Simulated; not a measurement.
# La2B8Fe2, revPBE: a self-consistent calculation at fixed positions

Program: an electronic-structure code (development build), plane waves with its own PAW datasets. The cell is a known structure type with other elements put in, at an estimated volume. It was generated, and needn't be a real material.

## Input

Lengths are in Å, energies in eV and positions fractional. Keys for the starting density, mixing and convergence are left out.

```yaml
crystal:
  lattice:
    - [6.811526, 0.0, 0.0]
    - [0.0, 3.610525, 0.0]
    - [0.0, 0.0, 6.211836]
  atoms:
    - { symbol: La, position: [0.25, 0.0, 0.388] }
    - { symbol: La, position: [0.75, 0.0, 0.612] }
    - { symbol: B, position: [0.0, 0.0, 0.0] }
    - { symbol: B, position: [0.5, 0.0, 0.0] }
    - { symbol: B, position: [0.25, 0.5, 0.022] }
    - { symbol: B, position: [0.75, 0.5, 0.978] }
    - { symbol: Fe, position: [0.25, 0.0, 0.813] }
    - { symbol: Fe, position: [0.75, 0.0, 0.187] }
    - { symbol: B, position: [0.061, 0.5, 0.708] }
    - { symbol: B, position: [0.439, 0.5, 0.708] }
    - { symbol: B, position: [0.561, 0.5, 0.292] }
    - { symbol: B, position: [0.939, 0.5, 0.292] }
kpoints:
  mp_grid: { grid: [3, 5, 3], shift: [0.5, 0.5, 0.0] }
magnetization:
  spin_polarized: false
scf:
  occupations: { method: fermi_dirac }
  lower_state_search: "off"
hamiltonian:
  pseudopotentials: { kind: paw }
  xc: revpbe
basis:
  ecutwfc: 420
```

## Result

- Free energy: -22729.1057 eV per cell, -1894.0921 eV per atom (its zero depends on the PAW datasets)
- Energy extrapolated to zero smearing: -22729.0123 eV per cell
- Valence electrons: 78
- k-points at the start of the run: 12
- Spin: not polarised

Electrons near each atom are the smooth valence density's integral over a sphere (radii in Å: La 1.40, B 1.15, Fe 1.40). The spheres may overlap, only waves up to 11 Å⁻¹ are summed, and the values aren't ionic charges.

| Atom | Electrons |
|---|---|
| La 1 | 8.39 |
| La 2 | 8.39 |
| B 3 | 2.49 |
| B 4 | 2.49 |
| B 5 | 2.42 |
| B 6 | 2.42 |
| Fe 7 | 16.40 |
| Fe 8 | 16.40 |
| B 9 | 2.42 |
| B 10 | 2.42 |
| B 11 | 2.42 |
| B 12 | 2.42 |

Long-wave Fourier components of the smooth valence density, as its integral over the cell times exp(-iG·r), in electrons:

| h k l | d, Å | Re | Im |
|---|---|---|---|
| 0 0 1 | 6.212 | 5.65 | 0.00 |
| 1 0 1 | 4.590 | 18.8 | 0.00 |
| 1 0 -1 | 4.590 | -18.8 | 0.00 |
| 0 1 0 | 3.611 | 29.0 | 0.00 |
| 2 0 0 | 3.406 | -29.9 | 0.00 |
| 0 1 1 | 3.122 | 4.10 | 0.00 |
| 0 1 -1 | 3.122 | 4.10 | 0.00 |
| 0 0 2 | 3.106 | -14.7 | 0.00 |
| 2 0 1 | 2.986 | -3.85 | 0.00 |
| 2 0 -1 | 2.986 | -3.85 | 0.00 |
| 1 1 1 | 2.838 | 14.5 | 0.00 |
| 1 1 -1 | 2.838 | -14.5 | 0.00 |
| 1 -1 1 | 2.838 | 14.5 | 0.00 |
| 1 -1 -1 | 2.838 | -14.5 | 0.00 |

This state isn't known to be the ground state.
